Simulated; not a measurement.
# P2S7MnCs, PBE with spin-orbit coupling: a self-consistent calculation at fixed positions

Program: an electronic-structure code (development build), plane waves with its own PAW datasets. The cell is a known structure type with other elements put in, at an estimated volume. It was generated, and needn't be a real material.

## Input

Lengths are in Å, energies in eV and positions fractional. Keys for the starting density, mixing and convergence are left out.

```yaml
crystal:
  lattice:
    - [4.361724, 4.826548, 0.0]
    - [4.361724, -4.826548, 0.0]
    - [0.969833, 0.0, -6.755231]
  atoms:
    - { symbol: P, position: [0.9455, 0.6605, 0.5806] }
    - { symbol: P, position: [0.3395, 0.0545, 0.4194] }
    - { symbol: S, position: [0.6826, 0.6338, 0.7743] }
    - { symbol: S, position: [0.3662, 0.3174, 0.2257] }
    - { symbol: S, position: [0.8561, 0.5295, 0.3352] }
    - { symbol: S, position: [0.4705, 0.1439, 0.6648] }
    - { symbol: S, position: [0.1842, 0.5564, 0.7199] }
    - { symbol: S, position: [0.4436, 0.8158, 0.2801] }
    - { symbol: S, position: [0.0068, 0.9932, 0.5] }
    - { symbol: Mn, position: [0.4975, 0.5025, 0.5] }
    - { symbol: Cs, position: [0.89532, 0.10468, 0.0] }
kpoints:
  mp_grid: { grid: [3, 3, 3], shift: [0.0, 0.0, 0.5] }
magnetization:
  noncollinear: true
  spin_orbit: true
scf:
  occupations: { method: gaussian, width: 0.0393 }
hamiltonian:
  pseudopotentials: { kind: paw_fr }
  xc: pbe
basis:
  ecutwfc: 420
```

## Result

- Free energy: -17404.3161 eV per cell, -1582.2106 eV per atom (its zero depends on the PAW datasets)
- Energy extrapolated to zero smearing: -17404.3110 eV per cell
- Valence electrons: 76
- k-points at the start of the run: 10
- Spin: spinor wavefunctions, with every site's spin moment under 0.01 μB

Electrons near each atom are the smooth valence density's integral over a sphere (radii in Å: P 1.39, S 1.32, Mn 1.40, Cs 1.40). The spheres may overlap, only waves up to 11 Å⁻¹ are summed, and the values aren't ionic charges.

| Atom | Electrons |
|---|---|
| P 1 | 5.46 |
| P 2 | 5.46 |
| S 3 | 5.40 |
| S 4 | 5.40 |
| S 5 | 5.38 |
| S 6 | 5.38 |
| S 7 | 5.41 |
| S 8 | 5.41 |
| S 9 | 5.44 |
| Mn 10 | 14.33 |
| Cs 11 | 6.68 |

Long-wave Fourier components of the smooth valence density, as its integral over the cell times exp(-iG·r), in electrons:

| h k l | d, Å | Re | Im |
|---|---|---|---|
| 0 0 1 | 6.755 | -24.4 | 0.00 |
| 0 1 0 | 6.436 | -11.6 | 0.72 |
| 1 0 0 | 6.436 | -11.6 | -0.72 |
| 0 1 1 | 4.928 | 9.43 | -8.27 |
| 1 0 1 | 4.928 | 9.43 | 8.27 |
| 1 -1 0 | 4.827 | 15.2 | -4.82 |
| 0 1 -1 | 4.431 | 14.6 | -1.70 |
| 1 0 -1 | 4.431 | 14.6 | 1.70 |
| 1 1 0 | 4.317 | 6.88 | 0.00 |
| 1 -1 1 | 3.927 | -9.63 | 10.7 |
| 1 -1 -1 | 3.927 | -9.63 | 10.7 |
| 1 1 1 | 3.898 | -11.2 | 0.00 |
| 1 1 -1 | 3.424 | -0.38 | 0.00 |
| 0 0 2 | 3.378 | 5.15 | 0.00 |

A later search on this cell and these settings reached a state 117 meV per atom lower, so the state above isn't the ground state.
